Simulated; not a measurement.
# GaLa, PBE: a self-consistent calculation at fixed positions

Program: an electronic-structure code (development build), plane waves with its own PAW datasets. The cell is a slab in vacuum. It was generated, and needn't be a real material.

## Input

Lengths are in Å, energies in eV and positions fractional. Keys for the starting density, mixing and convergence are left out.

```yaml
crystal:
  lattice:
    - [3.608954, 0.0, 0.0]
    - [0.012576, -3.581211, 0.0]
    - [0.0, 0.0, 15.798871]
  atoms:
    - { symbol: Ga, position: [0.488262, 0.535701, 0.179381] }
    - { symbol: La, position: [0.001053, 0.029554, 0.061043] }
kpoints:
  mp_grid: { grid: [5, 5, 1], shift: [0.5, 0.5, 0.0] }
magnetization:
  spin_polarized: false
scf:
  occupations: { method: fermi_dirac }
  lower_state_search: "off"
hamiltonian:
  pseudopotentials: { kind: paw }
  xc: pbe
basis:
  ecutwfc: 420
```

## Result

- Free energy: -10032.4957 eV per cell, -5016.2479 eV per atom (its zero depends on the PAW datasets)
- Energy extrapolated to zero smearing: -10032.4624 eV per cell
- Valence electrons: 24
- k-points at the start of the run: 13
- Spin: not polarised

Electrons near each atom are the smooth valence density's integral over a sphere (radii in Å: Ga 1.40, La 1.40). The spheres may overlap, only waves up to 11 Å⁻¹ are summed, and the values aren't ionic charges.

| Atom | Electrons |
|---|---|
| Ga 1 | 11.73 |
| La 2 | 8.30 |

Long-wave Fourier components of the smooth valence density, as its integral over the cell times exp(-iG·r), in electrons:

| h k l | d, Å | Re | Im |
|---|---|---|---|
| 0 0 1 | 15.799 | 15.2 | -15.5 |
| 0 0 2 | 7.899 | -1.07 | -16.0 |
| 0 0 3 | 5.266 | -8.00 | -4.42 |
| 0 0 4 | 3.950 | -2.04 | 4.08 |
| 1 0 0 | 3.609 | -4.72 | -0.77 |
| 0 1 0 | 3.581 | -4.61 | 1.26 |
| 1 0 1 | 3.518 | -0.30 | 6.52 |
| 1 0 -1 | 3.518 | 1.03 | -7.21 |
| 0 1 1 | 3.493 | 1.95 | 6.79 |
| 0 1 -1 | 3.493 | -1.26 | -6.59 |
| 1 0 2 | 3.283 | 8.54 | 4.58 |
| 1 0 -2 | 3.283 | 9.68 | -3.75 |
| 0 1 2 | 3.262 | 9.93 | 2.17 |
| 0 1 -2 | 3.262 | 7.82 | -5.97 |

This state isn't known to be the ground state.
